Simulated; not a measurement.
# F6Br2, revPBE: a self-consistent calculation at fixed positions

Program: an electronic-structure code (development build), plane waves with its own PAW datasets. The cell is a known structure type with other elements put in, at an estimated volume, with no exact symmetry. It was generated, and needn't be a real material.

## Input

Lengths are in Å, energies in eV and positions fractional. Keys for the starting density, mixing and convergence are left out.

```yaml
crystal:
  lattice:
    - [2.55014983, 3.41813091, -0.03608722]
    - [2.65135764, -3.49176812, 0.07945528]
    - [-0.05404835, 0.10477123, -7.00777537]
  atoms:
    - { symbol: F, position: [0.114276, 0.874901, 0.028737] }
    - { symbol: F, position: [0.870308, 0.116197, 0.522114] }
    - { symbol: F, position: [0.563076, 0.433362, 0.787172] }
    - { symbol: F, position: [0.429666, 0.534523, 0.281484] }
    - { symbol: F, position: [0.242507, 0.759189, 0.695752] }
    - { symbol: F, position: [0.754321, 0.24339, 0.191308] }
    - { symbol: Br, position: [0.336326, 0.655131, 0.927116] }
    - { symbol: Br, position: [0.65352, 0.346203, 0.436599] }
kpoints:
  mp_grid: { grid: [5, 4, 3], shift: [0.0, 0.0, 0.0] }
magnetization:
  spin_polarized: false
scf:
  occupations: { method: cold, width: 0.0997 }
  lower_state_search: "off"
hamiltonian:
  pseudopotentials: { kind: paw }
  xc: revpbe
basis:
  ecutwfc: 420
```

## Result

- Free energy: -10423.5834 eV per cell, -1302.9479 eV per atom (its zero depends on the PAW datasets)
- Energy extrapolated to zero smearing: -10423.5834 eV per cell
- Valence electrons: 56
- k-points at the start of the run: 31
- Spin: not polarised

Electrons near each atom are the smooth valence density's integral over a sphere (radii in Å: F 0.96, Br 1.40). The spheres may overlap, only waves up to 11 Å⁻¹ are summed, and the values aren't ionic charges.

| Atom | Electrons |
|---|---|
| F 1 | 6.80 |
| F 2 | 6.79 |
| F 3 | 6.74 |
| F 4 | 6.73 |
| F 5 | 6.68 |
| F 6 | 6.65 |
| Br 7 | 7.47 |
| Br 8 | 7.26 |

Long-wave Fourier components of the smooth valence density, as its integral over the cell times exp(-iG·r), in electrons:

| h k l | d, Å | Re | Im |
|---|---|---|---|
| 0 0 1 | 7.004 | 0.24 | 0.01 |
| 0 1 0 | 4.212 | -6.69 | -0.94 |
| 1 0 0 | 4.098 | -6.21 | 0.05 |
| 0 1 -1 | 3.661 | 8.12 | 7.97 |
| 0 1 1 | 3.560 | -8.60 | 8.29 |
| 1 0 1 | 3.547 | 7.54 | -8.11 |
| 1 0 -1 | 3.527 | -6.86 | -7.65 |
| 0 0 2 | 3.502 | -3.97 | -1.34 |
| 1 -1 0 | 3.453 | -4.75 | -0.95 |
| 1 -1 1 | 3.136 | 4.23 | -8.14 |
| 1 -1 -1 | 3.059 | -4.36 | -6.55 |
| 0 1 -2 | 2.736 | 13.4 | 9.18 |
| 1 0 2 | 2.671 | 13.7 | -7.09 |
| 1 0 -2 | 2.654 | 13.3 | 8.96 |

This state isn't known to be the ground state.
